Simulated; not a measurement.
# Ni2Hf3Zr, PBE: a self-consistent calculation at fixed positions

Program: an electronic-structure code (development build), plane waves with its own PAW datasets. The cell is a crystal's, with a point defect. It was generated, and needn't be a real material.

## Input

Lengths are in Å, energies in eV and positions fractional. Keys for the starting density, mixing and convergence are left out.

```yaml
crystal:
  lattice:
    - [-3.16109, 3.192489, 2.599594]
    - [3.17463, -3.191331, 2.614695]
    - [3.165033, 3.195275, -2.598182]
  atoms:
    - { symbol: Ni, position: [0.25877, 0.257775, 0.03391] }
    - { symbol: Ni, position: [0.724117, 0.765407, 0.985354] }
    - { symbol: Hf, position: [0.696591, 0.164345, 0.880234] }
    - { symbol: Hf, position: [0.127032, 0.311871, 0.495041] }
    - { symbol: Hf, position: [0.309073, 0.854579, 0.179753] }
    - { symbol: Zr, position: [0.869721, 0.691359, 0.569633] }
kpoints:
  mp_grid: { grid: [5, 5, 4], shift: [0.0, 0.0, 0.0] }
magnetization:
  spin_polarized: false
scf:
  occupations: { method: fermi_dirac }
  lower_state_search: "off"
hamiltonian:
  pseudopotentials: { kind: paw }
  xc: pbe
basis:
  ecutwfc: 420
```

## Result

- Free energy: -63028.4501 eV per cell, -10504.7417 eV per atom (its zero depends on the PAW datasets)
- Energy extrapolated to zero smearing: -63028.3424 eV per cell
- Valence electrons: 126
- k-points at the start of the run: 51
- Spin: not polarised

Electrons near each atom are the smooth valence density's integral over a sphere (radii in Å: Ni 1.38, Hf 1.40, Zr 1.40). The spheres may overlap, only waves up to 11 Å⁻¹ are summed, and the values aren't ionic charges.

| Atom | Electrons |
|---|---|
| Ni 1 | 18.04 |
| Ni 2 | 18.14 |
| Hf 3 | 24.18 |
| Hf 4 | 24.09 |
| Hf 5 | 24.10 |
| Zr 6 | 10.24 |

Long-wave Fourier components of the smooth valence density, as its integral over the cell times exp(-iG·r), in electrons:

| h k l | d, Å | Re | Im |
|---|---|---|---|
| 0 0 1 | 4.503 | 26.7 | -3.63 |
| 1 -1 0 | 4.497 | 1.78 | 14.1 |
| 1 0 0 | 4.040 | 2.24 | -8.78 |
| 0 1 -1 | 4.038 | 5.86 | 11.3 |
| 0 1 0 | 4.037 | 13.1 | -13.0 |
| 1 0 -1 | 4.017 | 7.39 | 11.5 |
| 1 -1 1 | 3.194 | -7.38 | -4.57 |
| 1 -1 -1 | 3.170 | 1.69 | -10.2 |
| 1 1 -1 | 2.607 | 25.6 | 8.12 |
| 1 0 1 | 2.506 | -50.2 | 14.8 |
| 1 -2 1 | 2.503 | 29.9 | -0.65 |
| 0 1 -2 | 2.501 | -30.6 | -20.8 |
| 0 1 1 | 2.500 | 31.2 | 2.55 |
| 2 -1 0 | 2.499 | 16.0 | 3.01 |

This state isn't known to be the ground state.
